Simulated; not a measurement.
# CsTePdAg4S2, r2SCANh: a self-consistent calculation at fixed positions

Program: an electronic-structure code (development build), plane waves with its own PAW datasets. The cell is a crystal's, with a point defect. It was generated, and needn't be a real material.

## Input

Lengths are in Å, energies in eV and positions fractional. Keys for the starting density, mixing and convergence are left out.

```yaml
crystal:
  lattice:
    - [4.357516, 0.053832, -0.010721]
    - [0.053832, 4.084382, -0.095634]
    - [-0.027943, -0.249246, 10.832637]
  atoms:
    - { symbol: Cs, position: [0.477609, 0.516162, 0.506098] }
    - { symbol: Te, position: [0.510845, 0.476823, 0.981562] }
    - { symbol: Pd, position: [2.0e-06, 0.014292, 0.9961] }
    - { symbol: Ag, position: [0.996975, 0.507763, 0.189164] }
    - { symbol: Ag, position: [0.528702, 0.001727, 0.213586] }
    - { symbol: Ag, position: [0.003451, 0.516731, 0.817628] }
    - { symbol: Ag, position: [0.519417, 0.006615, 0.805452] }
    - { symbol: S, position: [0.032845, 0.966508, 0.32074] }
    - { symbol: S, position: [0.994086, 0.998138, 0.686373] }
kpoints:
  mp_grid: { grid: [3, 3, 1], shift: [0, 0, 0] }
magnetization:
  spin_polarized: false
scf:
  occupations: { method: fermi_dirac }
hamiltonian:
  pseudopotentials: { kind: paw }
  xc: r2scanh
total_charge: 1
basis:
  ecutwfc: 500
```

## Result

The hybrid ran on the mesh above. Its free energy and density were then corrected to a 4×5×2 mesh, by adding the change that an r2SCAN run showed between the two meshes.

- Free energy: -51906.7142 eV per cell, -5767.4127 eV per atom (its zero depends on the PAW datasets)
- Valence electrons: 130
- k-points at the start of the run: 5
- Spin: not polarised

Electrons near each atom are the smooth valence density's integral over a sphere (radii in Å: Cs 1.40, Te 1.40, Pd 1.40, Ag 1.40, S 1.32). The spheres may overlap, only waves up to 11 Å⁻¹ are summed, and the values aren't ionic charges.

| Atom | Electrons |
|---|---|
| Cs 1 | 6.67 |
| Te 2 | 14.06 |
| Pd 3 | 17.19 |
| Ag 4 | 18.12 |
| Ag 5 | 18.05 |
| Ag 6 | 18.20 |
| Ag 7 | 18.17 |
| S 8 | 5.36 |
| S 9 | 5.32 |

Long-wave Fourier components of the smooth valence density, as its integral over the cell times exp(-iG·r), in electrons:

| h k l | d, Å | Re | Im |
|---|---|---|---|
| 0 0 1 | 10.824 | 44.4 | 1.65 |
| 0 0 2 | 5.412 | -22.0 | 7.87 |
| 1 0 0 | 4.356 | 5.93 | 4.03 |
| 0 1 0 | 4.080 | 5.59 | -0.10 |
| 1 0 -1 | 4.047 | 6.92 | 3.83 |
| 1 0 1 | 4.036 | 8.01 | 2.06 |
| 0 1 -1 | 3.878 | 0.40 | -1.83 |
| 0 1 1 | 3.761 | 1.43 | -4.11 |
| 0 0 3 | 3.608 | -22.0 | 10.3 |
| 1 0 -2 | 3.400 | -2.26 | 0.29 |
| 1 0 2 | 3.387 | -0.62 | -6.24 |
| 0 1 -2 | 3.333 | -8.38 | -4.16 |
| 0 1 2 | 3.188 | -8.49 | -2.75 |
| 1 1 0 | 3.016 | -20.9 | 6.41 |

This state isn't known to be the ground state.
